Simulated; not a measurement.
# Cs2Tb2F12, PBE: a self-consistent calculation at fixed positions

Program: an electronic-structure code (development build), plane waves with its own PAW datasets. The cell is a known structure type with other elements put in, then strained and with its atoms displaced. It was generated, and needn't be a real material.

## Input

Lengths are in Å, energies in eV and positions fractional. Keys for the starting density, mixing and convergence are left out.

```yaml
crystal:
  lattice:
    - [5.586775, -0.015476, -0.004516]
    - [-0.015476, 5.666474, -0.050428]
    - [-0.006608, -0.073786, 8.234417]
  atoms:
    - { symbol: Cs, position: [0.002697, 0.003629, 0.501544] }
    - { symbol: Cs, position: [0.004267, 0.003077, 0.99797] }
    - { symbol: Tb, position: [0.506432, 0.496333, 0.747237] }
    - { symbol: Tb, position: [0.495205, 0.497896, 0.245753] }
    - { symbol: F, position: [0.206961, 0.240114, 0.321661] }
    - { symbol: F, position: [0.744538, 0.206501, 0.81643] }
    - { symbol: F, position: [0.798005, 0.739014, 0.310639] }
    - { symbol: F, position: [0.259393, 0.785951, 0.820427] }
    - { symbol: F, position: [0.786498, 0.74625, 0.684486] }
    - { symbol: F, position: [0.244053, 0.782209, 0.181639] }
    - { symbol: F, position: [0.200938, 0.254532, 0.688002] }
    - { symbol: F, position: [0.763141, 0.2022, 0.186173] }
    - { symbol: F, position: [0.340581, 0.667889, 0.504877] }
    - { symbol: F, position: [0.320962, 0.346178, 0.003553] }
    - { symbol: F, position: [0.655973, 0.328749, 0.500983] }
    - { symbol: F, position: [0.672185, 0.663503, 0.995839] }
kpoints:
  mp_grid: { grid: [3, 3, 3], shift: [0.5, 0.5, 0.5] }
magnetization:
  spin_polarized: false
scf:
  occupations: { method: fermi_dirac }
  lower_state_search: "off"
hamiltonian:
  pseudopotentials: { kind: paw }
  xc: pbe
basis:
  ecutwfc: 420
```

## Result

- Free energy: -40925.1771 eV per cell, -2557.8236 eV per atom (its zero depends on the PAW datasets)
- Energy extrapolated to zero smearing: -40924.3415 eV per cell
- Valence electrons: 140
- k-points at the start of the run: 14
- Spin: not polarised

Electrons near each atom are the smooth valence density's integral over a sphere (radii in Å: Cs 1.40, Tb 1.40, F 0.96). The spheres may overlap, only waves up to 11 Å⁻¹ are summed, and the values aren't ionic charges.

| Atom | Electrons |
|---|---|
| Cs 1 | 6.69 |
| Cs 2 | 6.68 |
| Tb 3 | 16.72 |
| Tb 4 | 16.64 |
| F 5 | 6.63 |
| F 6 | 6.63 |
| F 7 | 6.62 |
| F 8 | 6.62 |
| F 9 | 6.63 |
| F 10 | 6.63 |
| F 11 | 6.63 |
| F 12 | 6.62 |
| F 13 | 6.63 |
| F 14 | 6.64 |
| F 15 | 6.63 |
| F 16 | 6.63 |

Long-wave Fourier components of the smooth valence density, as its integral over the cell times exp(-iG·r), in electrons:

| h k l | d, Å | Re | Im |
|---|---|---|---|
| 0 0 1 | 8.233 | 0.52 | 0.46 |
| 0 1 0 | 5.666 | -26.3 | -0.42 |
| 1 0 0 | 5.587 | -24.6 | -0.24 |
| 0 1 -1 | 4.707 | 1.76 | 1.26 |
| 0 1 1 | 4.629 | 1.88 | 0.67 |
| 1 0 -1 | 4.627 | -0.46 | 1.23 |
| 1 0 1 | 4.619 | -2.75 | -1.66 |
| 0 0 2 | 4.117 | -26.6 | -1.13 |
| 1 -1 0 | 3.989 | 42.7 | 0.80 |
| 1 1 0 | 3.967 | 42.5 | -0.30 |
| 1 -1 1 | 3.606 | -0.91 | 0.96 |
| 1 1 -1 | 3.593 | -0.43 | 0.57 |
| 1 -1 -1 | 3.574 | -0.83 | 1.30 |
| 1 1 1 | 3.555 | 1.82 | 0.16 |

This state isn't known to be the ground state.
